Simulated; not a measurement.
# La2Dy2Ge2, r2SCAN: a self-consistent calculation at fixed positions

Program: an electronic-structure code (development build), plane waves with its own PAW datasets. The cell is a known structure type with other elements put in, then strained and with its atoms displaced. It was generated, and needn't be a real material.

## Input

Lengths are in Å, energies in eV and positions fractional. Keys for the starting density, mixing and convergence are left out.

```yaml
crystal:
  lattice:
    - [4.581612, -0.067428, 0.000764]
    - [-2.3492, 4.021236, -0.050985]
    - [0.001398, -0.106863, 8.149004]
  atoms:
    - { symbol: La, position: [0.022736, 0.015309, 0.016441] }
    - { symbol: La, position: [0.994475, 0.995582, 0.50989] }
    - { symbol: Dy, position: [0.334897, 0.662697, 0.249367] }
    - { symbol: Dy, position: [0.660934, 0.338571, 0.749056] }
    - { symbol: Ge, position: [0.33292, 0.674106, 0.779821] }
    - { symbol: Ge, position: [0.667044, 0.340367, 0.270321] }
kpoints:
  mp_grid: { grid: [5, 5, 3], shift: [0.0, 0.0, 0.5] }
magnetization:
  spin_polarized: false
scf:
  occupations: { method: fermi_dirac }
  lower_state_search: standard
hamiltonian:
  pseudopotentials: { kind: paw }
  xc: r2scan
basis:
  ecutwfc: 500
```

## Result

- Free energy: -42364.3791 eV per cell, -7060.7299 eV per atom (its zero depends on the PAW datasets)
- Energy extrapolated to zero smearing: -42364.0272 eV per cell
- Valence electrons: 90
- k-points at the start of the run: 38
- Spin: not polarised

Electrons near each atom are the smooth valence density's integral over a sphere (radii in Å: La 1.40, Dy 1.40, Ge 1.40). The spheres may overlap, only waves up to 11 Å⁻¹ are summed, and the values aren't ionic charges.

| Atom | Electrons |
|---|---|
| La 1 | 8.29 |
| La 2 | 8.28 |
| Dy 3 | 18.19 |
| Dy 4 | 18.18 |
| Ge 5 | 13.26 |
| Ge 6 | 13.27 |

Long-wave Fourier components of the smooth valence density, as its integral over the cell times exp(-iG·r), in electrons:

| h k l | d, Å | Re | Im |
|---|---|---|---|
| 0 0 1 | 8.147 | 0.72 | -0.51 |
| 0 0 2 | 4.074 | -40.0 | 4.80 |
| 1 -1 0 | 4.022 | -13.0 | -0.98 |
| 0 1 0 | 3.985 | -15.1 | 0.17 |
| 1 0 0 | 3.922 | -15.0 | -0.84 |
| 1 -1 1 | 3.625 | 6.45 | 2.16 |
| 0 1 -1 | 3.617 | -5.89 | 1.81 |
| 1 -1 -1 | 3.589 | -7.31 | 3.32 |
| 1 0 -1 | 3.552 | 5.46 | -3.46 |
| 0 1 1 | 3.544 | 5.39 | 2.97 |
| 1 0 1 | 3.516 | -6.11 | -4.37 |
| 0 1 -2 | 2.886 | 30.3 | 3.57 |
| 1 -1 2 | 2.881 | 26.6 | -3.33 |
| 1 -1 -2 | 2.844 | 27.9 | 4.80 |

This state isn't known to be the ground state.
